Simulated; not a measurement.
# Sn4Ni4Sc4, PBE: a self-consistent calculation at fixed positions

Program: an electronic-structure code (development build), plane waves with its own PAW datasets. The cell is disordered. It was generated, and needn't be a real material.

## Input

Lengths are in Å, energies in eV and positions fractional. Keys for the starting density, mixing and convergence are left out.

```yaml
crystal:
  lattice:
    - [5.844661, -1.779228, 0.090498]
    - [0.256017, 6.070917, 0.452948]
    - [-1.214699, -0.33253, 6.033753]
  atoms:
    - { symbol: Sn, position: [0.928904, 0.761676, 0.240557] }
    - { symbol: Sn, position: [0.194225, 0.745082, 0.609645] }
    - { symbol: Sn, position: [0.457012, 0.211016, 0.806756] }
    - { symbol: Sn, position: [0.230273, 0.122236, 0.408043] }
    - { symbol: Ni, position: [0.985747, 0.339132, 0.552986] }
    - { symbol: Ni, position: [0.729495, 0.25341, 0.192372] }
    - { symbol: Ni, position: [0.548413, 0.546688, 0.051622] }
    - { symbol: Ni, position: [0.146365, 0.46039, 0.215536] }
    - { symbol: Sc, position: [0.341355, 0.873672, 0.089284] }
    - { symbol: Sc, position: [0.974211, 0.108526, 0.926913] }
    - { symbol: Sc, position: [0.629254, 0.978802, 0.52474] }
    - { symbol: Sc, position: [0.603216, 0.495882, 0.485781] }
kpoints:
  mp_grid: { grid: [3, 3, 3], shift: [0.5, 0.0, 0.5] }
magnetization:
  spin_polarized: false
scf:
  occupations: { method: fermi_dirac }
  lower_state_search: "off"
hamiltonian:
  pseudopotentials: { kind: paw }
  xc: pbe
basis:
  ecutwfc: 420
```

## Result

- Free energy: -55995.8918 eV per cell, -4666.3243 eV per atom (its zero depends on the PAW datasets)
- Energy extrapolated to zero smearing: -55995.7320 eV per cell
- Valence electrons: 172
- k-points at the start of the run: 14
- Spin: not polarised

Electrons near each atom are the smooth valence density's integral over a sphere (radii in Å: Sn 1.40, Ni 1.38, Sc 1.40). The spheres may overlap, only waves up to 11 Å⁻¹ are summed, and the values aren't ionic charges.

| Atom | Electrons |
|---|---|
| Sn 1 | 12.74 |
| Sn 2 | 12.59 |
| Sn 3 | 12.71 |
| Sn 4 | 12.87 |
| Ni 5 | 17.81 |
| Ni 6 | 17.72 |
| Ni 7 | 17.68 |
| Ni 8 | 17.77 |
| Sc 9 | 9.83 |
| Sc 10 | 9.64 |
| Sc 11 | 9.85 |
| Sc 12 | 9.74 |

Long-wave Fourier components of the smooth valence density, as its integral over the cell times exp(-iG·r), in electrons:

| h k l | d, Å | Re | Im |
|---|---|---|---|
| 0 0 1 | 6.083 | -7.03 | -31.7 |
| 0 1 0 | 5.899 | -15.7 | -24.4 |
| 1 0 0 | 5.841 | 3.74 | -5.21 |
| 1 -1 0 | 4.794 | -13.1 | 0.18 |
| 1 0 -1 | 4.599 | -25.6 | 15.7 |
| 0 1 -1 | 4.300 | -6.19 | -11.0 |
| 0 1 1 | 4.173 | -2.45 | 21.1 |
| 1 -1 -1 | 3.979 | 12.4 | -5.32 |
| 1 0 1 | 3.911 | -12.4 | -2.67 |
| 1 1 0 | 3.712 | 11.9 | -8.20 |
| 1 -1 1 | 3.583 | 16.2 | -1.19 |
| 1 1 -1 | 3.354 | 19.0 | 4.86 |
| 0 0 2 | 3.042 | 8.44 | -29.2 |
| 1 1 1 | 3.011 | 25.2 | 3.55 |

This state isn't known to be the ground state.
